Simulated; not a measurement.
# NW, LDA: a self-consistent calculation at fixed positions

Program: an electronic-structure code (development build), plane waves with its own PAW datasets. The cell matches entry 1539264 of the Crystallography Open Database, at 0.962 times its volume per atom.

## Input

Lengths are in Å, energies in eV and positions fractional. Keys for the starting density, mixing and convergence are left out.

```yaml
crystal:
  lattice:
    - [2.85312142, 0.0, 0.0]
    - [-1.42656071, 2.47087226, 0.0]
    - [0.0, 0.0, 2.79388707]
  atoms:
    - { symbol: "N", position: [0.0, 0.0, 0.0] }
    - { symbol: W, position: [0.3333, 0.6667, 0.5] }
kpoints:
  mp_grid: { grid: [7, 7, 6], shift: [0.0, 0.0, 0.5] }
magnetization:
  spin_polarized: false
scf:
  occupations: { method: fermi_dirac }
  lower_state_search: "off"
hamiltonian:
  pseudopotentials: { kind: paw }
  xc: lda
basis:
  ecutwfc: 420
```

## Result

- Free energy: -10504.3893 eV per cell, -5252.1947 eV per atom (its zero depends on the PAW datasets)
- Energy extrapolated to zero smearing: -10504.3713 eV per cell
- Valence electrons: 19
- k-points at the start of the run: 48
- Spin: not polarised

Electrons near each atom are the smooth valence density's integral over a sphere (radii in Å: N 1.02, W 1.40). The spheres may overlap, only waves up to 11 Å⁻¹ are summed, and the values aren't ionic charges.

| Atom | Electrons |
|---|---|
| N 1 | 5.12 |
| W 2 | 13.14 |

Long-wave Fourier components of the smooth valence density, as its integral over the cell times exp(-iG·r), in electrons:

| h k l | d, Å | Re | Im |
|---|---|---|---|
| 0 0 1 | 2.794 | -3.71 | 0.00 |
| 1 -1 0 | 2.471 | -0.08 | 4.88 |
| 0 1 0 | 2.471 | -0.08 | 4.88 |
| 1 0 0 | 2.471 | -0.08 | -4.88 |
| 1 -1 1 | 1.851 | 3.46 | -2.84 |
| 1 -1 -1 | 1.851 | 3.46 | -2.84 |
| 0 1 1 | 1.851 | 3.46 | -2.84 |
| 0 1 -1 | 1.851 | 3.46 | -2.84 |
| 1 0 1 | 1.851 | 3.46 | 2.84 |
| 1 0 -1 | 1.851 | 3.46 | 2.84 |
| 1 -2 0 | 1.427 | 2.39 | 0.00 |
| 2 -1 0 | 1.427 | 2.39 | 0.00 |
| 1 1 0 | 1.427 | 2.39 | 0.00 |
| 0 0 2 | 1.397 | 2.31 | 0.00 |

This state isn't known to be the ground state.
